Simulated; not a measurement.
# Mo2S4, LDA: a self-consistent calculation at fixed positions

Program: an electronic-structure code (development build), plane waves with its own PAW datasets. The cell is strained, with displaced atoms. It was generated, and needn't be a real material.

## Input

Lengths are in Å, energies in eV and positions fractional. Keys for the starting density, mixing and convergence are left out.

```yaml
crystal:
  lattice:
    - [1.543715, 2.703359, 0.049944]
    - [-1.562518, 2.714215, 0.013649]
    - [0.141722, 0.143365, 12.130288]
  atoms:
    - { symbol: Mo, position: [0.32364, 0.338726, 0.252752] }
    - { symbol: Mo, position: [0.664402, 0.665992, 0.751238] }
    - { symbol: S, position: [0.340845, 0.332354, 0.618291] }
    - { symbol: S, position: [0.673684, 0.66448, 0.122638] }
    - { symbol: S, position: [0.356024, 0.319702, 0.874057] }
    - { symbol: S, position: [0.640605, 0.670682, 0.386657] }
kpoints:
  mp_grid: { grid: [7, 7, 2], shift: [0.0, 0.5, 0.5] }
magnetization:
  spin_polarized: false
scf:
  occupations: { method: fermi_dirac, width: 0.0409 }
  lower_state_search: "off"
hamiltonian:
  pseudopotentials: { kind: paw }
  xc: lda
basis:
  ecutwfc: 420
```

## Result

- Free energy: -13169.5883 eV per cell, -2194.9314 eV per atom (its zero depends on the PAW datasets)
- Energy extrapolated to zero smearing: -13169.5883 eV per cell
- Valence electrons: 52
- k-points at the start of the run: 49
- Spin: not polarised

Electrons near each atom are the smooth valence density's integral over a sphere (radii in Å: Mo 1.40, S 1.32). The spheres may overlap, only waves up to 11 Å⁻¹ are summed, and the values aren't ionic charges.

| Atom | Electrons |
|---|---|
| Mo 1 | 12.98 |
| Mo 2 | 13.12 |
| S 3 | 5.45 |
| S 4 | 5.48 |
| S 5 | 5.60 |
| S 6 | 5.43 |

Long-wave Fourier components of the smooth valence density, as its integral over the cell times exp(-iG·r), in electrons:

| h k l | d, Å | Re | Im |
|---|---|---|---|
| 0 0 1 | 12.125 | -0.54 | 0.22 |
| 0 0 2 | 6.063 | -22.5 | 0.56 |
| 0 0 3 | 4.042 | -0.64 | -0.38 |
| 0 0 4 | 3.031 | 5.19 | -0.68 |
| 1 1 0 | 2.708 | -10.8 | -0.15 |
| 0 1 0 | 2.703 | -11.2 | 0.02 |
| 1 0 0 | 2.686 | -11.3 | -0.17 |
| 1 1 1 | 2.656 | 6.44 | 0.20 |
| 0 1 -1 | 2.643 | 6.64 | -0.18 |
| 1 0 1 | 2.640 | -6.84 | -0.22 |
| 0 1 1 | 2.633 | -6.34 | 0.27 |
| 1 1 -1 | 2.630 | -6.63 | -0.20 |
| 1 0 -1 | 2.604 | 7.24 | 0.96 |
| 1 1 2 | 2.495 | 6.00 | 0.11 |

This state isn't known to be the ground state.
